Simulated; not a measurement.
# P2Cu3K3, BLYP: a self-consistent calculation at fixed positions

Program: an electronic-structure code (development build), plane waves with its own PAW datasets. The cell is strained, with displaced atoms. It was generated, and needn't be a real material.

## Input

Lengths are in Å, energies in eV and positions fractional. Keys for the starting density, mixing and convergence are left out.

```yaml
crystal:
  lattice:
    - [2.837985, 4.856736, -0.122234]
    - [-2.810369, 4.840793, 0.007795]
    - [-0.160224, -3.309247, 6.928563]
  atoms:
    - { symbol: P, position: [0.736985, 0.735356, 0.224285] }
    - { symbol: P, position: [0.250125, 0.283443, 0.766026] }
    - { symbol: Cu, position: [0.509549, 0.475066, 0.00055] }
    - { symbol: Cu, position: [0.01597, 0.497174, 0.987399] }
    - { symbol: Cu, position: [0.49757, 0.987023, 0.984423] }
    - { symbol: K, position: [0.488845, 0.524536, 0.51274] }
    - { symbol: K, position: [0.097893, 0.077602, 0.27269] }
    - { symbol: K, position: [0.898955, 0.908804, 0.712595] }
kpoints:
  mp_grid: { grid: [4, 4, 3], shift: [0.5, 0.5, 0.0] }
magnetization:
  spin_polarized: false
scf:
  occupations: { method: gaussian, width: 0.028 }
  lower_state_search: "off"
hamiltonian:
  pseudopotentials: { kind: paw }
  xc: blyp
basis:
  ecutwfc: 420
```

## Result

- Free energy: -26055.7020 eV per cell, -3256.9628 eV per atom (its zero depends on the PAW datasets)
- Energy extrapolated to zero smearing: -26055.7020 eV per cell
- Valence electrons: 94
- k-points at the start of the run: 24
- Spin: not polarised

Electrons near each atom are the smooth valence density's integral over a sphere (radii in Å: P 1.39, Cu 1.40, K 1.40). The spheres may overlap, only waves up to 11 Å⁻¹ are summed, and the values aren't ionic charges.

| Atom | Electrons |
|---|---|
| P 1 | 4.62 |
| P 2 | 4.82 |
| Cu 3 | 18.79 |
| Cu 4 | 18.57 |
| Cu 5 | 18.57 |
| K 6 | 7.84 |
| K 7 | 7.85 |
| K 8 | 7.86 |

Long-wave Fourier components of the smooth valence density, as its integral over the cell times exp(-iG·r), in electrons:

| h k l | d, Å | Re | Im |
|---|---|---|---|
| 0 0 1 | 6.884 | 44.2 | 3.62 |
| 0 1 0 | 4.767 | -12.8 | 0.05 |
| 1 1 -1 | 4.744 | -11.9 | 4.51 |
| 1 0 0 | 4.704 | -12.9 | -1.31 |
| 1 0 -1 | 4.507 | -11.5 | 0.07 |
| 0 1 -1 | 4.357 | -12.0 | -1.80 |
| 1 1 0 | 4.350 | -11.2 | 1.22 |
| 0 1 1 | 3.591 | -12.7 | -3.29 |
| 1 1 -2 | 3.575 | -12.6 | 7.28 |
| 1 0 1 | 3.464 | -13.2 | -1.27 |
| 0 0 2 | 3.442 | 36.0 | 3.19 |
| 1 0 -2 | 3.236 | -31.7 | -0.72 |
| 1 1 1 | 3.109 | -30.9 | -1.61 |
| 0 1 -2 | 3.108 | -30.4 | -1.47 |

This state isn't known to be the ground state.
